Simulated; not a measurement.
# Br4Se4, a composed functional: a self-consistent calculation at fixed positions

Program: an electronic-structure code (development build), plane waves with its own PAW datasets. The cell is strained, with displaced atoms. It was generated, and needn't be a real material.

## Input

Lengths are in Å, energies in eV and positions fractional. Keys for the starting density, mixing and convergence are left out.

```yaml
crystal:
  lattice:
    - [-13.988763, -0.015004, -0.004123]
    - [-0.002818, -3.395364, 2.668418]
    - [0.004374, 3.388894, 2.660198]
  atoms:
    - { symbol: Br, position: [0.834015, 0.94907, 0.041278] }
    - { symbol: Br, position: [0.144437, 0.101324, 0.931399] }
    - { symbol: Br, position: [0.648962, 0.450567, 0.551406] }
    - { symbol: Br, position: [0.334855, 0.610567, 0.467421] }
    - { symbol: Se, position: [0.955503, 0.16594, 0.450611] }
    - { symbol: Se, position: [0.048831, 0.466548, 0.232376] }
    - { symbol: Se, position: [0.547548, 0.718687, 0.936783] }
    - { symbol: Se, position: [0.463662, 0.954853, 0.675049] }
kpoints:
  mp_grid: { grid: [1, 3, 3], shift: [0, 0, 0] }
magnetization:
  spin_polarized: false
scf:
  occupations: { method: fermi_dirac }
hamiltonian:
  pseudopotentials: { kind: paw }
  xc:
    exchange: pbe
    correlation: pbe
    exx: { coeff: 0.303, omega: 0.217 }
basis:
  ecutwfc: 420
```

## Result

The hybrid ran on the mesh above. Its free energy and density were then corrected to a 2×4×4 mesh, by adding the change that a PBE run showed between the two meshes.

- Free energy: -33024.4395 eV per cell, -4128.0549 eV per atom (its zero depends on the PAW datasets)
- Valence electrons: 92
- k-points at the start of the run: 5
- Spin: not polarised

Electrons near each atom are the smooth valence density's integral over a sphere (radii in Å: Br 1.40, Se 1.40). The spheres may overlap, only waves up to 11 Å⁻¹ are summed, and the values aren't ionic charges.

| Atom | Electrons |
|---|---|
| Br 1 | 6.01 |
| Br 2 | 6.15 |
| Br 3 | 6.11 |
| Br 4 | 6.06 |
| Se 5 | 14.99 |
| Se 6 | 15.17 |
| Se 7 | 15.34 |
| Se 8 | 15.28 |

Long-wave Fourier components of the smooth valence density, as its integral over the cell times exp(-iG·r), in electrons:

| h k l | d, Å | Re | Im |
|---|---|---|---|
| 1 0 0 | 13.989 | -0.11 | 0.79 |
| 2 0 0 | 6.994 | 40.6 | -3.41 |
| 3 0 0 | 4.663 | -1.49 | 0.82 |
| 0 1 0 | 4.196 | 3.81 | 2.64 |
| 0 0 1 | 4.186 | -4.93 | 0.95 |
| 1 1 0 | 4.020 | -7.31 | -27.2 |
| 1 -1 0 | 4.018 | -6.55 | 31.9 |
| 1 0 -1 | 4.012 | -5.71 | 32.7 |
| 1 0 1 | 4.008 | -7.90 | -29.0 |
| 2 1 0 | 3.599 | 6.69 | 18.2 |
| 2 -1 0 | 3.596 | 1.04 | 16.0 |
| 2 0 -1 | 3.594 | -1.20 | -15.8 |
| 2 0 1 | 3.589 | -7.00 | -14.4 |
| 4 0 0 | 3.497 | 10.7 | -4.65 |

This state isn't known to be the ground state.
